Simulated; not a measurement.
# EuP2Rh2Tb3Ag3Tl3, PBE: a self-consistent calculation at fixed positions

Program: an electronic-structure code (development build), plane waves with its own PAW datasets. The cell is a stack of two films. It was generated, and needn't be a real material.

## Input

Lengths are in Å, energies in eV and positions fractional. Keys for the starting density, mixing and convergence are left out.

```yaml
crystal:
  lattice:
    - [3.974297, 0.004601, -0.01032]
    - [1.009343, -7.915468, 0.005205]
    - [-0.026168, -0.010025, 10.107516]
  atoms:
    - { symbol: Eu, position: [0.680582, 0.599714, 0.134969] }
    - { symbol: P, position: [0.024759, 0.879314, 0.07913] }
    - { symbol: P, position: [0.290128, 0.279735, 0.14772] }
    - { symbol: Rh, position: [0.82927, 0.186636, 0.061056] }
    - { symbol: Rh, position: [0.477778, 0.984057, 0.194783] }
    - { symbol: Tb, position: [0.063644, 0.830399, 0.36656] }
    - { symbol: Tb, position: [0.087897, 0.43351, 0.617958] }
    - { symbol: Tb, position: [0.108467, 0.918842, 0.738245] }
    - { symbol: Ag, position: [0.044741, 0.211604, 0.359196] }
    - { symbol: Tl, position: [0.574856, 0.476133, 0.368105] }
    - { symbol: Tl, position: [0.660348, 0.580175, 0.846851] }
    - { symbol: Tl, position: [0.652989, 0.08349, 0.531403] }
    - { symbol: Ag, position: [0.594594, 0.237047, 0.815888] }
    - { symbol: Ag, position: [0.515698, 0.717923, 0.575728] }
kpoints:
  mp_grid: { grid: [5, 3, 2], shift: [0.5, 0.0, 0.5] }
magnetization:
  spin_polarized: false
scf:
  occupations: { method: fermi_dirac }
  lower_state_search: "off"
hamiltonian:
  pseudopotentials: { kind: paw }
  xc: pbe
basis:
  ecutwfc: 420
```

## Result

- Free energy: -109999.5498 eV per cell, -7857.1107 eV per atom (its zero depends on the PAW datasets)
- Energy extrapolated to zero smearing: -109997.8562 eV per cell
- Valence electrons: 214
- k-points at the start of the run: 15
- Spin: not polarised

Electrons near each atom are the smooth valence density's integral over a sphere (radii in Å: Eu 1.40, P 1.39, Rh 1.40, Tb 1.40, Ag 1.40, Tl 1.40). The spheres may overlap, only waves up to 11 Å⁻¹ are summed, and the values aren't ionic charges.

| Atom | Electrons |
|---|---|
| Eu 1 | 14.92 |
| P 2 | 4.60 |
| P 3 | 4.89 |
| Rh 4 | 16.42 |
| Rh 5 | 16.40 |
| Tb 6 | 17.00 |
| Tb 7 | 16.89 |
| Tb 8 | 16.87 |
| Ag 9 | 18.29 |
| Tl 10 | 11.58 |
| Tl 11 | 11.39 |
| Tl 12 | 11.47 |
| Ag 13 | 18.07 |
| Ag 14 | 18.26 |

Long-wave Fourier components of the smooth valence density, as its integral over the cell times exp(-iG·r), in electrons:

| h k l | d, Å | Re | Im |
|---|---|---|---|
| 0 0 1 | 10.107 | -22.3 | -8.19 |
| 0 1 0 | 7.917 | 9.91 | -8.15 |
| 0 1 1 | 6.238 | 1.75 | -25.4 |
| 0 1 -1 | 6.226 | 4.44 | -2.12 |
| 0 0 2 | 5.054 | -16.7 | -10.6 |
| 0 1 2 | 4.264 | 4.07 | 0.45 |
| 0 1 -2 | 4.256 | -25.1 | -3.30 |
| 0 2 0 | 3.958 | -9.89 | -7.73 |
| 1 0 0 | 3.943 | -4.62 | 20.1 |
| 1 1 0 | 3.720 | 24.2 | -23.8 |
| 0 2 1 | 3.688 | -6.12 | -19.0 |
| 0 2 -1 | 3.683 | 9.74 | -16.3 |
| 1 0 -1 | 3.680 | -12.8 | 29.0 |
| 1 0 1 | 3.667 | -9.19 | 16.9 |

This state isn't known to be the ground state.
